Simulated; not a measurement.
# AuGd, r2SCAN: a self-consistent calculation at fixed positions

Program: an electronic-structure code (development build), plane waves with its own PAW datasets. The cell is a known structure type with other elements put in, at an estimated volume. It was generated, and needn't be a real material.

## Input

Lengths are in Å, energies in eV and positions fractional. Keys for the starting density, mixing and convergence are left out.

```yaml
crystal:
  lattice:
    - [3.670651, 0.0, 0.0]
    - [0.0, 3.670651, 0.0]
    - [0.0, 0.0, 3.670651]
  atoms:
    - { symbol: Au, position: [0.0, 0.0, 0.0] }
    - { symbol: Gd, position: [0.5, 0.5, 0.5] }
kpoints:
  mp_grid: { grid: [5, 5, 5], shift: [0.5, 0.5, 0.5] }
magnetization:
  spin_polarized: false
scf:
  occupations: { method: fermi_dirac, width: 0.0223 }
  lower_state_search: standard
hamiltonian:
  pseudopotentials: { kind: paw }
  xc: r2scan
basis:
  ecutwfc: 500
```

## Result

- Free energy: -22503.6000 eV per cell, -11251.8000 eV per atom (its zero depends on the PAW datasets)
- Energy extrapolated to zero smearing: -22503.5991 eV per cell
- Valence electrons: 37
- k-points at the start of the run: 63 (the crystal's symmetry wasn't imposed)
- Spin: not polarised

Electrons near each atom are the smooth valence density's integral over a sphere (radii in Å: Au 1.40, Gd 1.40). The spheres may overlap, only waves up to 11 Å⁻¹ are summed, and the values aren't ionic charges.

| Atom | Electrons |
|---|---|
| Au 1 | 17.89 |
| Gd 2 | 15.84 |

Long-wave Fourier components of the smooth valence density, as its integral over the cell times exp(-iG·r), in electrons:

| h k l | d, Å | Re | Im |
|---|---|---|---|
| 0 0 1 | 3.671 | 1.47 | 0.00 |
| 0 1 0 | 3.671 | 1.47 | 0.00 |
| 1 0 0 | 3.671 | 1.47 | 0.00 |
| 0 1 1 | 2.595 | 19.4 | 0.00 |
| 0 1 -1 | 2.595 | 19.4 | 0.00 |
| 1 0 1 | 2.595 | 19.4 | 0.00 |
| 1 0 -1 | 2.595 | 19.4 | 0.00 |
| 1 1 0 | 2.595 | 19.4 | 0.00 |
| 1 -1 0 | 2.595 | 19.4 | 0.00 |
| 1 1 1 | 2.119 | 0.32 | 0.00 |
| 1 1 -1 | 2.119 | 0.32 | 0.00 |
| 1 -1 1 | 2.119 | 0.32 | 0.00 |
| 1 -1 -1 | 2.119 | 0.32 | 0.00 |
| 0 0 2 | 1.835 | 11.8 | 0.00 |

This state isn't known to be the ground state.
